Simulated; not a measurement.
# BBaF6, a composed functional: a self-consistent calculation at fixed positions

Program: an electronic-structure code (development build), plane waves with its own PAW datasets. The cell is a known structure type with other elements put in, then strained and with its atoms displaced. It was generated, and needn't be a real material.

## Input

Lengths are in Å, energies in eV and positions fractional. Keys for the starting density, mixing and convergence are left out.

```yaml
crystal:
  lattice:
    - [4.792061, -0.042982, 0.022258]
    - [-0.707009, 4.503564, -0.021504]
    - [-0.635834, -0.736214, 4.818694]
  atoms:
    - { symbol: B, position: [0.987878, 0.979651, 0.99456] }
    - { symbol: Ba, position: [0.509385, 0.502819, 0.495037] }
    - { symbol: F, position: [0.746186, 0.753361, 0.072655] }
    - { symbol: F, position: [0.074422, 0.745804, 0.757537] }
    - { symbol: F, position: [0.729863, 0.098256, 0.74261] }
    - { symbol: F, position: [0.256975, 0.243033, 0.897941] }
    - { symbol: F, position: [0.234169, 0.89618, 0.242279] }
    - { symbol: F, position: [0.91338, 0.251665, 0.264312] }
kpoints:
  mp_grid: { grid: [2, 3, 2], shift: [0, 0, 0] }
magnetization:
  spin_polarized: false
scf:
  occupations: { method: fermi_dirac, width: 0.0267 }
hamiltonian:
  pseudopotentials: { kind: paw }
  xc: { exchange: pbe, correlation: pbe, exx: { coeff: 0.233 } }
basis:
  ecutwfc: 420
```

## Result

The hybrid ran on the mesh above. Its free energy and density were then corrected to a 4×4×4 mesh, by adding the change that a PBE run showed between the two meshes.

- Free energy: -10960.5617 eV per cell, -1370.0702 eV per atom (its zero depends on the PAW datasets)
- Valence electrons: 55
- k-points at the start of the run: 8
- Spin: not polarised

Electrons near each atom are the smooth valence density's integral over a sphere (radii in Å: B 1.15, Ba 1.40, F 0.96). The spheres may overlap, only waves up to 11 Å⁻¹ are summed, and the values aren't ionic charges.

| Atom | Electrons |
|---|---|
| B 1 | 3.23 |
| Ba 2 | 7.30 |
| F 3 | 6.76 |
| F 4 | 6.71 |
| F 5 | 6.66 |
| F 6 | 6.63 |
| F 7 | 6.69 |
| F 8 | 6.65 |

Long-wave Fourier components of the smooth valence density, as its integral over the cell times exp(-iG·r), in electrons:

| h k l | d, Å | Re | Im |
|---|---|---|---|
| 0 0 1 | 4.819 | 6.25 | 0.88 |
| 1 0 0 | 4.675 | 6.27 | 0.91 |
| 0 1 0 | 4.442 | 6.23 | 0.49 |
| 1 0 -1 | 3.636 | 5.33 | 0.47 |
| 1 -1 0 | 3.563 | 4.46 | -1.38 |
| 0 1 -1 | 3.554 | 4.66 | 1.52 |
| 1 0 1 | 3.131 | 4.30 | -1.46 |
| 0 1 1 | 3.038 | 6.02 | 1.96 |
| 1 1 0 | 2.961 | 4.73 | 0.98 |
| 1 -1 1 | 2.881 | 7.96 | -0.90 |
| 1 -1 -1 | 2.849 | 5.74 | -1.35 |
| 1 1 -1 | 2.780 | 6.50 | 3.05 |
| 0 0 2 | 2.409 | -11.9 | 1.32 |
| 2 0 0 | 2.337 | -11.0 | -1.66 |

This state isn't known to be the ground state.
